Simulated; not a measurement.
# Ba2MnTeO6, a composed functional +U: a self-consistent calculation at fixed positions

Program: an electronic-structure code (development build), plane waves with its own PAW datasets. The cell is a slab in vacuum. It was generated, and needn't be a real material.

## Input

Lengths are in Å, energies in eV and positions fractional. Keys for the starting density, mixing and convergence are left out.

```yaml
crystal:
  lattice:
    - [5.965655, 0.0, 0.0]
    - [-2.935909, 5.241572, 0.0]
    - [0.0, 0.0, 20.75958584]
  atoms:
    - { symbol: Ba, position: [0.484311, 0.552015, 0.58531739] }
    - { symbol: Ba, position: [0.136474, 0.882313, 0.46709878] }
    - { symbol: Mn, position: [0.802151, 0.219165, 0.52746031] }
    - { symbol: Te, position: [0.458961, 0.543061, 0.4094494] }
    - { symbol: O, position: [0.988265, 0.572068, 0.5872016] }
    - { symbol: O, position: [0.629721, 0.387731, 0.46507324] }
    - { symbol: O, position: [0.632996, 0.858991, 0.46434027] }
    - { symbol: O, position: [0.985424, 0.044789, 0.5905506] }
    - { symbol: O, position: [0.46262, 0.039403, 0.58993321] }
    - { symbol: O, position: [0.152432, 0.392972, 0.46782259] }
kpoints:
  mp_grid: { grid: [4, 4, 1], shift: [0.5, 0.0, 0.0] }
magnetization:
  spin_polarized: false
scf:
  occupations: { method: fermi_dirac, width: 0.03 }
  lower_state_search: "off"
hamiltonian:
  pseudopotentials: { kind: paw }
  xc: { exchange: r2scan, correlation: pbesol }
  hubbard:
    projectors: all-electron-ortho-atomic
    sites: [{ species: Mn, l: d, u_eff: 1.27 }]
efield:
  axis: 3
  dipole_correction: true
  amplitude: -0.297
basis:
  ecutwfc: 500
```

## Result

- Free energy: -26274.6560 eV per cell, -2627.4656 eV per atom (its zero depends on the PAW datasets)
- Energy extrapolated to zero smearing: -26274.6392 eV per cell
- Valence electrons: 87
- k-points at the start of the run: 8
- Spin: not polarised

Electrons near each atom are the smooth valence density's integral over a sphere (radii in Å: Ba 1.40, Mn 1.40, Te 1.40, O 0.95). The spheres may overlap, only waves up to 11 Å⁻¹ are summed, and the values aren't ionic charges.

| Atom | Electrons |
|---|---|
| Ba 1 | 7.29 |
| Ba 2 | 7.30 |
| Mn 3 | 13.94 |
| Te 4 | 14.22 |
| O 5 | 5.40 |
| O 6 | 5.63 |
| O 7 | 5.63 |
| O 8 | 5.38 |
| O 9 | 5.40 |
| O 10 | 5.65 |

Eigenvalues of the Hubbard occupation matrices (for one spin):

- Mn 3 3d: 0.16 0.32 0.35 0.89 0.94

Long-wave Fourier components of the smooth valence density, as the integral over the cell of the density times exp(-iG·r), in electrons:

| h k l | d, Å | Re | Im |
|---|---|---|---|
| 0 0 1 | 20.760 | -78.5 | 2.99 |
| 0 0 2 | 10.380 | 56.2 | -4.36 |
| 0 0 3 | 6.920 | -28.0 | 3.19 |
| 0 1 0 | 5.242 | -10.4 | -5.98 |
| 1 0 0 | 5.205 | -8.99 | 6.62 |
| 0 0 4 | 5.190 | 2.83 | 0.40 |
| 1 -1 0 | 5.165 | 2.36 | 11.1 |
| 0 1 1 | 5.082 | 12.1 | 13.8 |
| 0 1 -1 | 5.082 | 5.00 | -0.66 |
| 1 0 1 | 5.048 | 3.61 | 0.23 |
| 1 0 -1 | 5.048 | 10.3 | -14.4 |
| 1 -1 1 | 5.012 | 2.12 | -17.6 |
| 1 -1 -1 | 5.012 | -3.23 | -2.59 |
| 0 1 2 | 4.679 | -10.2 | -20.0 |

This state isn't known to be the ground state. Spin polarisation was switched off, and a magnetic state may lie much lower.
